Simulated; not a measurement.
# O8Fe2Au2, a composed functional: a self-consistent calculation at fixed positions

Program: an electronic-structure code (development build), plane waves with its own PAW datasets. The cell is a known structure type with other elements put in, then strained and with its atoms displaced. It was generated, and needn't be a real material.

## Input

Lengths are in Å, energies in eV and positions fractional. Keys for the starting density, mixing and convergence are left out.

```yaml
crystal:
  lattice:
    - [-0.001251, 5.112527, 0.001033]
    - [5.109191, -0.001251, 0.001568]
    - [2.552481, 2.554656, -4.858459]
  atoms:
    - { symbol: O, position: [0.768036, 0.281868, 0.772019] }
    - { symbol: O, position: [0.275071, 0.428201, 0.771921] }
    - { symbol: O, position: [0.43155, 0.944827, 0.781898] }
    - { symbol: O, position: [0.939476, 0.783536, 0.767909] }
    - { symbol: O, position: [0.715601, 0.541173, 0.235502] }
    - { symbol: O, position: [0.202772, 0.704919, 0.234611] }
    - { symbol: O, position: [0.041899, 0.209732, 0.248519] }
    - { symbol: O, position: [0.553336, 0.061958, 0.245757] }
    - { symbol: Fe, position: [0.229889, 0.243216, 0.501383] }
    - { symbol: Fe, position: [0.74957, 0.758101, 0.497351] }
    - { symbol: Au, position: [0.503451, 0.97856, 0.004844] }
    - { symbol: Au, position: [0.993983, 0.507854, 0.995362] }
kpoints:
  mp_grid: { grid: [4, 4, 4], shift: [0.0, 0.5, 0.0] }
magnetization:
  spin_polarized: false
scf:
  occupations: { method: cold, width: 0.0193 }
  lower_state_search: "off"
hamiltonian:
  pseudopotentials: { kind: paw }
  xc: { exchange: r2scan, correlation: pbesol }
basis:
  ecutwfc: 500
```

## Result

- Free energy: -39860.2457 eV per cell, -3321.6871 eV per atom (its zero depends on the PAW datasets)
- Energy extrapolated to zero smearing: -39860.2457 eV per cell
- Valence electrons: 118
- k-points at the start of the run: 32
- Spin: not polarised

Electrons near each atom are the smooth valence density's integral over a sphere (radii in Å: O 0.95, Fe 1.40, Au 1.40). The spheres may overlap, only waves up to 11 Å⁻¹ are summed, and the values aren't ionic charges.

| Atom | Electrons |
|---|---|
| O 1 | 5.93 |
| O 2 | 5.86 |
| O 3 | 6.03 |
| O 4 | 6.02 |
| O 5 | 5.99 |
| O 6 | 5.91 |
| O 7 | 5.82 |
| O 8 | 5.76 |
| Fe 9 | 14.99 |
| Fe 10 | 14.93 |
| Au 11 | 20.84 |
| Au 12 | 20.96 |

Long-wave Fourier components of the smooth valence density, as its integral over the cell times exp(-iG·r), in electrons:

| h k l | d, Å | Re | Im |
|---|---|---|---|
| 0 0 1 | 4.860 | 7.45 | -0.35 |
| 1 0 0 | 4.526 | 2.04 | 1.22 |
| 1 0 1 | 4.524 | -1.19 | 0.86 |
| 0 1 0 | 4.524 | 1.08 | 1.42 |
| 0 1 1 | 4.521 | -1.36 | 2.78 |
| 1 -1 0 | 3.615 | -10.8 | 1.33 |
| 1 1 1 | 3.613 | -10.2 | -0.76 |
| 1 -1 1 | 2.901 | -44.6 | -0.38 |
| 1 1 0 | 2.901 | -44.7 | -1.84 |
| 1 -1 -1 | 2.900 | -45.6 | -1.93 |
| 1 1 2 | 2.898 | -44.1 | -4.34 |
| 1 0 -1 | 2.737 | -2.47 | 0.22 |
| 0 1 -1 | 2.737 | -1.32 | 2.49 |
| 1 0 2 | 2.736 | 0.56 | 1.07 |

This state isn't known to be the ground state.
